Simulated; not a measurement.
# Na2O4Co2, r2SCAN with spin-orbit coupling: a self-consistent calculation at fixed positions

Program: an electronic-structure code (development build), plane waves with its own PAW datasets. The cell is a known structure type with other elements put in, at an estimated volume. It was generated, and needn't be a real material.

## Input

Lengths are in Å, energies in eV and positions fractional. Keys for the starting density, mixing and convergence are left out.

```yaml
crystal:
  lattice:
    - [0.0, 5.38825, 0.0]
    - [3.114022, -1.347063, 0.0]
    - [-0.052737, -1.347063, -5.142088]
  atoms:
    - { symbol: Na, position: [0.0, 0.5, 0.5] }
    - { symbol: Na, position: [0.5, 0.5, 0.5] }
    - { symbol: O, position: [0.27805, 0.8895, 0.2227] }
    - { symbol: O, position: [0.77805, 0.8895, 0.2227] }
    - { symbol: O, position: [0.22195, 0.1105, 0.7773] }
    - { symbol: O, position: [0.72195, 0.1105, 0.7773] }
    - { symbol: Co, position: [0.0, 0.0, 0.0], spin: 3, spin_axis: [-0.00992, -0.2534, -0.96731] }
    - { symbol: Co, position: [0.5, 0.0, 0.0], spin: -3, spin_axis: [-0.00992, -0.2534, -0.96731] }
kpoints:
  mp_grid: { grid: [4, 6, 4], shift: [0.0, 0.5, 0.5] }
magnetization:
  noncollinear: true
  spin_orbit: true
scf:
  occupations: { method: fermi_dirac, width: 0.07 }
hamiltonian:
  pseudopotentials: { kind: paw_fr }
  xc: r2scan
basis:
  ecutwfc: 500
```

## Result

- Free energy: -15512.6504 eV per cell, -1939.0813 eV per atom (its zero depends on the PAW datasets)
- Energy extrapolated to zero smearing: -15512.6503 eV per cell
- Valence electrons: 76
- k-points at the start of the run: 48
- Spin: spinor wavefunctions
- Total spin moment of the cell: about (0.0, 0.0, 0.0) μB

Electrons near each atom are the smooth valence density's integral over a sphere (radii in Å: Na 1.40, O 0.95, Co 1.39). The spheres may overlap, only waves up to 11 Å⁻¹ are summed, and the values aren't ionic charges. The spin moments are the program's own, under a smooth weight round each atom that overlaps its neighbours', so an atom can show some of a neighbour's spin and they needn't add up to the total.

| Atom | Electrons | Spin moment (x, y, z), μB |
|---|---|---|
| Na 1 | 8.55 | 0.00, 0.00, 0.00 |
| Na 2 | 8.55 | 0.00, 0.00, 0.00 |
| O 3 | 5.77 | 0.00, 0.00, 0.00 |
| O 4 | 5.77 | 0.00, 0.00, 0.00 |
| O 5 | 5.77 | 0.00, 0.00, 0.00 |
| O 6 | 5.77 | 0.00, 0.00, 0.00 |
| Co 7 | 18.03 | -0.02, -0.41, -1.57 |
| Co 8 | 18.03 | 0.02, 0.41, 1.57 |

Long-wave Fourier components of the smooth valence density, as the integral over the cell of the density times exp(-iG·r), in electrons:

| h k l | d, Å | Re | Im |
|---|---|---|---|
| 0 0 1 | 5.142 | 17.9 | 0.00 |
| 0 1 0 | 3.114 | 25.8 | 0.00 |
| 0 1 -1 | 2.676 | 27.6 | 0.00 |
| 0 1 1 | 2.651 | 48.3 | 0.00 |
| 0 0 2 | 2.571 | 20.1 | 0.00 |
| 2 -1 0 | 2.406 | 2.31 | 0.00 |
| 2 0 -1 | 2.406 | 2.30 | 0.00 |
| 2 -1 -1 | 2.402 | 19.7 | 0.00 |
| 2 0 0 | 2.402 | 19.7 | 0.00 |
| 2 0 -2 | 2.009 | 39.4 | 0.00 |
| 2 -1 1 | 2.009 | 39.4 | 0.00 |
| 2 -1 -2 | 2.002 | 10.7 | 0.00 |
| 2 0 1 | 2.002 | 10.7 | 0.00 |
| 0 1 -2 | 1.993 | -2.80 | 0.00 |

This state isn't known to be the ground state.
